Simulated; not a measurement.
# Dy3Ga, a composed functional: a self-consistent calculation at fixed positions

Program: an electronic-structure code (development build), plane waves with its own PAW datasets. The cell is a known structure type with other elements put in, then strained and with its atoms displaced. It was generated, and needn't be a real material.

## Input

Lengths are in Å, energies in eV and positions fractional. Keys for the starting density, mixing and convergence are left out.

```yaml
crystal:
  lattice:
    - [4.903502, 0.029166, 0.02688]
    - [0.029166, 4.867587, 0.01381]
    - [0.02688, 0.01381, 4.835659]
  atoms:
    - { symbol: Dy, position: [0.004189, 0.488366, 0.447073] }
    - { symbol: Dy, position: [0.495826, 0.033689, 0.488706] }
    - { symbol: Dy, position: [0.50842, 0.492805, 0.052782] }
    - { symbol: Ga, position: [0.995118, 0.030118, 0.981901] }
kpoints:
  mp_grid: { grid: [4, 4, 4], shift: [0.5, 0.0, 0.0] }
magnetization:
  spin_polarized: false
scf:
  occupations: { method: fermi_dirac, width: 0.0265 }
  lower_state_search: standard
hamiltonian:
  pseudopotentials: { kind: paw }
  xc: { exchange: r2scan, correlation: pbesol }
basis:
  ecutwfc: 500
```

## Result

- Free energy: -35669.6667 eV per cell, -8917.4167 eV per atom (its zero depends on the PAW datasets)
- Energy extrapolated to zero smearing: -35669.6237 eV per cell
- Valence electrons: 73
- k-points at the start of the run: 32
- Spin: not polarised

Electrons near each atom are the smooth valence density's integral over a sphere (radii in Å: Dy 1.40, Ga 1.40). The spheres may overlap, only waves up to 11 Å⁻¹ are summed, and the values aren't ionic charges.

| Atom | Electrons |
|---|---|
| Dy 1 | 17.86 |
| Dy 2 | 17.82 |
| Dy 3 | 17.87 |
| Ga 4 | 11.87 |

Long-wave Fourier components of the smooth valence density, as its integral over the cell times exp(-iG·r), in electrons:

| h k l | d, Å | Re | Im |
|---|---|---|---|
| 1 0 0 | 4.903 | -5.06 | 0.35 |
| 0 1 0 | 4.867 | -5.56 | -7.52 |
| 0 0 1 | 4.835 | -5.07 | -10.5 |
| 1 1 0 | 3.475 | -3.72 | 0.28 |
| 1 0 1 | 3.462 | -2.37 | 3.82 |
| 0 1 1 | 3.440 | -4.33 | 10.5 |
| 1 -1 0 | 3.434 | -3.67 | -1.11 |
| 1 0 -1 | 3.424 | -2.46 | -0.43 |
| 0 1 -1 | 3.421 | -3.11 | -7.68 |
| 1 1 1 | 2.838 | 43.4 | -1.33 |
| 1 1 -1 | 2.806 | 42.7 | -4.96 |
| 1 -1 1 | 2.805 | 42.1 | 4.27 |
| 1 -1 -1 | 2.795 | 42.8 | 0.68 |
| 2 0 0 | 2.451 | 40.1 | -0.64 |

This state isn't known to be the ground state.
